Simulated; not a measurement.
# Au12I12, a composed functional: a self-consistent calculation at fixed positions

Program: an electronic-structure code (development build), plane waves with its own PAW datasets. The cell is a slab in vacuum. It was generated, and needn't be a real material.

## Input

Lengths are in Å, energies in eV and positions fractional. Keys for the starting density, mixing and convergence are left out.

```yaml
crystal:
  lattice:
    - [4.418035, 0.0, 0.0]
    - [-0.203426, 14.560878, 0.0]
    - [0.0, 0.0, 23.481769]
  atoms:
    - { symbol: Au, position: [0.909587, 0.084822, 0.127015] }
    - { symbol: Au, position: [0.929882, 0.161841, 0.316624] }
    - { symbol: Au, position: [0.838009, 0.273347, 0.488523] }
    - { symbol: Au, position: [0.92425, 0.548622, 0.131204] }
    - { symbol: Au, position: [0.980451, 0.667151, 0.312117] }
    - { symbol: Au, position: [0.852553, 0.760855, 0.48809] }
    - { symbol: Au, position: [0.44014, 0.024653, 0.038599] }
    - { symbol: Au, position: [0.458245, 0.113563, 0.224608] }
    - { symbol: Au, position: [0.444582, 0.236375, 0.385413] }
    - { symbol: Au, position: [0.516676, 0.520224, 0.037918] }
    - { symbol: Au, position: [0.434032, 0.629554, 0.210585] }
    - { symbol: Au, position: [0.398222, 0.718058, 0.41206] }
    - { symbol: I, position: [0.223285, 0.24434, 0.142988] }
    - { symbol: I, position: [0.179163, 0.336356, 0.334749] }
    - { symbol: I, position: [0.063631, 0.427911, 0.503107] }
    - { symbol: I, position: [0.238128, 0.674123, 0.051207] }
    - { symbol: I, position: [0.184687, 0.78721, 0.234893] }
    - { symbol: I, position: [0.14506, 0.866541, 0.429714] }
    - { symbol: I, position: [0.740434, 0.380532, 0.032047] }
    - { symbol: I, position: [0.686778, 0.44106, 0.200499] }
    - { symbol: I, position: [0.587037, 0.562481, 0.381271] }
    - { symbol: I, position: [0.787853, 0.894587, 0.115435] }
    - { symbol: I, position: [0.71134, 0.025084, 0.283924] }
    - { symbol: I, position: [0.637309, 0.099668, 0.471407] }
kpoints:
  mp_grid: { grid: [4, 2, 1], shift: [0.0, 0.5, 0.0] }
magnetization:
  spin_polarized: false
scf:
  occupations: { method: fermi_dirac }
  lower_state_search: "off"
hamiltonian:
  pseudopotentials: { kind: paw }
  xc:
    exchange: { pbe: { weight: 1.0, kappa: 0.83, mu: 0.2624 } }
    correlation: lyp
basis:
  ecutwfc: 420
```

## Result

- Free energy: -249013.6049 eV per cell, -10375.5669 eV per atom (its zero depends on the PAW datasets)
- Energy extrapolated to zero smearing: -249013.4798 eV per cell
- Valence electrons: 432
- k-points at the start of the run: 4
- Spin: not polarised

Electrons near each atom are the smooth valence density's integral over a sphere (radii in Å: Au 1.40, I 1.40). The spheres may overlap, only waves up to 11 Å⁻¹ are summed, and the values aren't ionic charges.

| Atom | Electrons |
|---|---|
| Au 1 | 17.67 |
| Au 2 | 17.99 |
| Au 3 | 17.83 |
| Au 4 | 17.80 |
| Au 5 | 17.71 |
| Au 6 | 17.81 |
| Au 7 | 17.54 |
| Au 8 | 18.07 |
| Au 9 | 18.06 |
| Au 10 | 18.08 |
| Au 11 | 17.69 |
| Au 12 | 17.96 |
| I 13 | 15.04 |
| I 14 | 15.40 |
| I 15 | 15.12 |
| I 16 | 15.08 |
| I 17 | 15.09 |
| I 18 | 15.25 |
| I 19 | 15.30 |
| I 20 | 15.13 |
| I 21 | 15.10 |
| I 22 | 14.99 |
| I 23 | 15.61 |
| I 24 | 15.06 |

Long-wave Fourier components of the smooth valence density, as its integral over the cell times exp(-iG·r), in electrons:

| h k l | d, Å | Re | Im |
|---|---|---|---|
| 0 0 1 | 23.482 | -23.2 | -251 |
| 0 1 0 | 14.561 | -19.2 | -10.9 |
| 0 1 1 | 12.375 | -12.3 | 6.92 |
| 0 1 -1 | 12.375 | -4.33 | 3.89 |
| 0 0 2 | 11.741 | 36.3 | -7.56 |
| 0 1 2 | 9.140 | -18.2 | 4.22 |
| 0 1 -2 | 9.140 | -17.3 | -3.35 |
| 0 0 3 | 7.827 | -26.7 | -84.1 |
| 0 2 0 | 7.280 | -16.7 | -57.5 |
| 0 2 1 | 6.954 | 23.2 | -2.02 |
| 0 2 -1 | 6.954 | 140 | -23.9 |
| 0 1 3 | 6.894 | -3.13 | 6.83 |
| 0 1 -3 | 6.894 | -18.1 | -8.80 |
| 0 2 2 | 6.187 | 2.34 | -18.1 |

This state isn't known to be the ground state.
